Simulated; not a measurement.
# Sc2Si4, r2SCAN: a self-consistent calculation at fixed positions

Program: an electronic-structure code (development build), plane waves with its own PAW datasets. The cell is a known structure type with other elements put in, at an estimated volume, with no exact symmetry. It was generated, and needn't be a real material.

## Input

Lengths are in Å, energies in eV and positions fractional. Keys for the starting density, mixing and convergence are left out.

```yaml
crystal:
  lattice:
    - [1.81400324, 3.32791591, -3.95615545]
    - [-1.89298331, 3.27485657, -0.08080438]
    - [2.04336932, 3.26302234, 4.01146502]
  atoms:
    - { symbol: Sc, position: [0.977733, 0.006744, 0.954952] }
    - { symbol: Sc, position: [0.494212, 0.960192, 0.442112] }
    - { symbol: Si, position: [0.412735, 0.354994, 0.966392] }
    - { symbol: Si, position: [0.863552, 0.365876, 0.387243] }
    - { symbol: Si, position: [0.109216, 0.653193, 0.602044] }
    - { symbol: Si, position: [0.600643, 0.706335, 0.07162] }
kpoints:
  mp_grid: { grid: [4, 6, 4], shift: [0.0, 0.5, 0.0] }
magnetization:
  spin_polarized: false
scf:
  occupations: { method: fermi_dirac }
  lower_state_search: "off"
hamiltonian:
  pseudopotentials: { kind: paw }
  xc: r2scan
basis:
  ecutwfc: 500
```

## Result

- Free energy: -6837.2040 eV per cell, -1139.5340 eV per atom (its zero depends on the PAW datasets)
- Energy extrapolated to zero smearing: -6837.1485 eV per cell
- Valence electrons: 38
- k-points at the start of the run: 48
- Spin: not polarised

Electrons near each atom are the smooth valence density's integral over a sphere (radii in Å: Sc 1.40, Si 1.40). The spheres may overlap, only waves up to 11 Å⁻¹ are summed, and the values aren't ionic charges.

| Atom | Electrons |
|---|---|
| Sc 1 | 9.59 |
| Sc 2 | 9.73 |
| Si 3 | 4.10 |
| Si 4 | 3.98 |
| Si 5 | 3.66 |
| Si 6 | 4.38 |

Long-wave Fourier components of the smooth valence density, as its integral over the cell times exp(-iG·r), in electrons:

| h k l | d, Å | Re | Im |
|---|---|---|---|
| 0 0 1 | 5.202 | 1.10 | -1.47 |
| 1 0 0 | 4.995 | -0.76 | 1.43 |
| 1 0 -1 | 3.978 | 7.22 | -4.18 |
| 1 1 0 | 3.472 | 0.19 | -1.22 |
| 0 1 1 | 3.359 | 0.68 | -2.22 |
| 1 0 1 | 3.317 | 10.5 | 5.85 |
| 1 1 1 | 3.285 | 8.49 | 7.10 |
| 0 1 0 | 3.284 | 10.3 | 1.81 |
| 1 1 -1 | 2.607 | 12.0 | -1.53 |
| 0 0 2 | 2.601 | 10.0 | 6.41 |
| 2 1 0 | 2.554 | 12.2 | 2.85 |
| 0 1 2 | 2.512 | 8.38 | 7.01 |
| 1 0 -2 | 2.499 | 0.54 | 0.92 |
| 2 0 0 | 2.497 | 10.7 | 1.77 |

This state isn't known to be the ground state.
